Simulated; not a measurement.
# AgNMn3, LDA: a self-consistent calculation at fixed positions

Program: an electronic-structure code (development build), plane waves with its own PAW datasets. The cell matches entry 1509463 of the Crystallography Open Database, at 0.979 times its volume per atom.

## Input

Lengths are in Å, energies in eV and positions fractional. Keys for the starting density, mixing and convergence are left out.

```yaml
crystal:
  lattice:
    - [3.991432, 0.0, 0.0]
    - [0.0, 3.991432, 0.0]
    - [0.0, 0.0, 3.991432]
  atoms:
    - { symbol: Ag, position: [0.0, 0.0, 0.0] }
    - { symbol: "N", position: [0.5, 0.5, 0.5] }
    - { symbol: Mn, position: [0.0, 0.5, 0.5], spin: 4.5, spin_axis: [1.0, 0.0, 0.0] }
    - { symbol: Mn, position: [0.5, 0.0, 0.5], spin: 4.5, spin_axis: [-0.5, 0.86602, 0.0] }
    - { symbol: Mn, position: [0.5, 0.5, 0.0], spin: 4.5, spin_axis: [-0.49999, -0.86603, 0.0] }
kpoints:
  mp_grid: { grid: [5, 5, 5], shift: [0.0, 0.0, 0.0] }
magnetization:
  noncollinear: true
  spin_orbit: false
scf:
  occupations: { method: fermi_dirac }
hamiltonian:
  pseudopotentials: { kind: paw }
  xc: lda
basis:
  ecutwfc: 420
```

## Result

- Free energy: -19355.7661 eV per cell, -3871.1532 eV per atom (its zero depends on the PAW datasets)
- Energy extrapolated to zero smearing: -19355.6904 eV per cell
- Valence electrons: 69
- k-points at the start of the run: 27
- Spin: spinor wavefunctions
- Total spin moment of the cell: about (0.0, 0.0, 0.0) μB

Electrons near each atom are the smooth valence density's integral over a sphere (radii in Å: Ag 1.40, N 1.02, Mn 1.40). The spheres may overlap, only waves up to 11 Å⁻¹ are summed, and the values aren't ionic charges. The spin moments are the program's own, under a smooth weight round each atom that overlaps its neighbours', so an atom can show some of a neighbour's spin and they needn't add up to the total.

| Atom | Electrons | Spin moment (x, y, z), μB |
|---|---|---|
| Ag 1 | 18.24 | 0.00, 0.00, 0.00 |
| N 2 | 5.07 | 0.00, 0.00, 0.00 |
| Mn 3 | 14.70 | 2.68, 0.00, 0.00 |
| Mn 4 | 14.70 | -1.34, 2.32, 0.00 |
| Mn 5 | 14.70 | -1.34, -2.32, 0.00 |

Long-wave Fourier components of the smooth valence density, as its integral over the cell times exp(-iG·r), in electrons:

| h k l | d, Å | Re | Im |
|---|---|---|---|
| 0 0 1 | 3.991 | -1.02 | 0.00 |
| 0 1 0 | 3.991 | -1.02 | 0.00 |
| 1 0 0 | 3.991 | -1.02 | 0.00 |
| 0 1 1 | 2.822 | 5.21 | 0.00 |
| 0 1 -1 | 2.822 | 5.21 | 0.00 |
| 1 0 1 | 2.822 | 5.21 | 0.00 |
| 1 0 -1 | 2.822 | 5.21 | 0.00 |
| 1 1 0 | 2.822 | 5.21 | 0.00 |
| 1 -1 0 | 2.822 | 5.21 | 0.00 |
| 1 1 1 | 2.304 | 32.9 | 0.00 |
| 1 1 -1 | 2.304 | 32.9 | 0.00 |
| 1 -1 1 | 2.304 | 32.9 | 0.00 |
| 1 -1 -1 | 2.304 | 32.9 | 0.00 |
| 0 0 2 | 1.996 | 32.7 | 0.00 |

This state isn't known to be the ground state.
